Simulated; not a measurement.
# V2Mg2O6, PBE +U: a self-consistent calculation at fixed positions

Program: an electronic-structure code (development build), plane waves with its own PAW datasets. The cell matches entry 1527260 of the Crystallography Open Database, at 1.005 times its volume per atom.

## Input

Lengths are in Å, energies in eV and positions fractional. Keys for the starting density, mixing and convergence are left out.

```yaml
crystal:
  lattice:
    - [2.6502089, 5.01791585, 0.0]
    - [2.6502089, -5.01791585, 0.0]
    - [0.0, 0.0, -5.24832524]
  atoms:
    - { symbol: V, position: [0.3263, 0.6737, 0.0] }
    - { symbol: V, position: [0.6737, 0.3263, 0.0] }
    - { symbol: Mg, position: [0.1887, 0.8113, 0.5] }
    - { symbol: Mg, position: [0.8113, 0.1887, 0.5] }
    - { symbol: O, position: [0.5, 0.0, 0.752] }
    - { symbol: O, position: [0.0, 0.5, 0.248] }
    - { symbol: O, position: [0.5, 0.0, 0.248] }
    - { symbol: O, position: [0.0, 0.5, 0.752] }
    - { symbol: O, position: [0.0, 0.0, 0.5] }
    - { symbol: O, position: [0.5, 0.5, 0.0] }
kpoints:
  mp_grid: { grid: [4, 4, 4], shift: [0.0, 0.0, 0.5] }
magnetization:
  spin_polarized: true
scf:
  occupations: { method: fermi_dirac, width: 0.0291 }
hamiltonian:
  pseudopotentials: { kind: paw }
  xc: pbe
  hubbard:
    projectors: atomic
    sites: [{ species: V, l: d, u: 2.55, j: 0.64 }]
basis:
  ecutwfc: 420
```

## Result

- Free energy: -13080.3336 eV per cell, -1308.0334 eV per atom (its zero depends on the PAW datasets)
- Energy extrapolated to zero smearing: -13080.3247 eV per cell
- Valence electrons: 82
- k-points at the start of the run: 14
- Spin: collinear
- Total spin moment of the cell: about 2.0 μB

Electrons near each atom are the smooth valence density's integral over a sphere (radii in Å: V 1.40, Mg 1.40, O 0.95). The spheres may overlap, only waves up to 11 Å⁻¹ are summed, and the values aren't ionic charges. The spin moments are the program's own, from other spheres that don't overlap.

| Atom | Electrons | Spin moment, μB |
|---|---|---|
| V 1 | 13.02 | 0.96 |
| V 2 | 13.02 | 0.96 |
| Mg 3 | 10.25 | 0.00 |
| Mg 4 | 10.25 | 0.00 |
| O 5 | 5.75 | -0.04 |
| O 6 | 5.75 | -0.04 |
| O 7 | 5.75 | -0.04 |
| O 8 | 5.75 | -0.04 |
| O 9 | 5.57 | -0.40 |
| O 10 | 5.78 | -0.11 |

Long-wave Fourier components of the smooth valence density, as the integral over the cell of the density times exp(-iG·r), in electrons:

| h k l | d, Å | Re | Im |
|---|---|---|---|
| 0 0 1 | 5.248 | 4.36 | 0.00 |
| 1 -1 0 | 5.018 | -35.2 | 0.00 |
| 0 1 0 | 4.687 | -3.05 | 0.00 |
| 1 0 0 | 4.687 | -3.05 | 0.00 |
| 1 -1 1 | 3.627 | -0.03 | 0.00 |
| 1 -1 -1 | 3.627 | -0.03 | 0.00 |
| 0 1 1 | 3.496 | -23.9 | 0.00 |
| 0 1 -1 | 3.496 | -23.9 | 0.00 |
| 1 0 1 | 3.496 | -23.9 | 0.00 |
| 1 0 -1 | 3.496 | -23.9 | 0.00 |
| 1 -2 0 | 2.829 | 2.93 | 0.00 |
| 2 -1 0 | 2.829 | 2.93 | 0.00 |
| 1 1 0 | 2.650 | 19.8 | 0.00 |
| 0 0 2 | 2.624 | 19.9 | 0.00 |

This state isn't known to be the ground state.
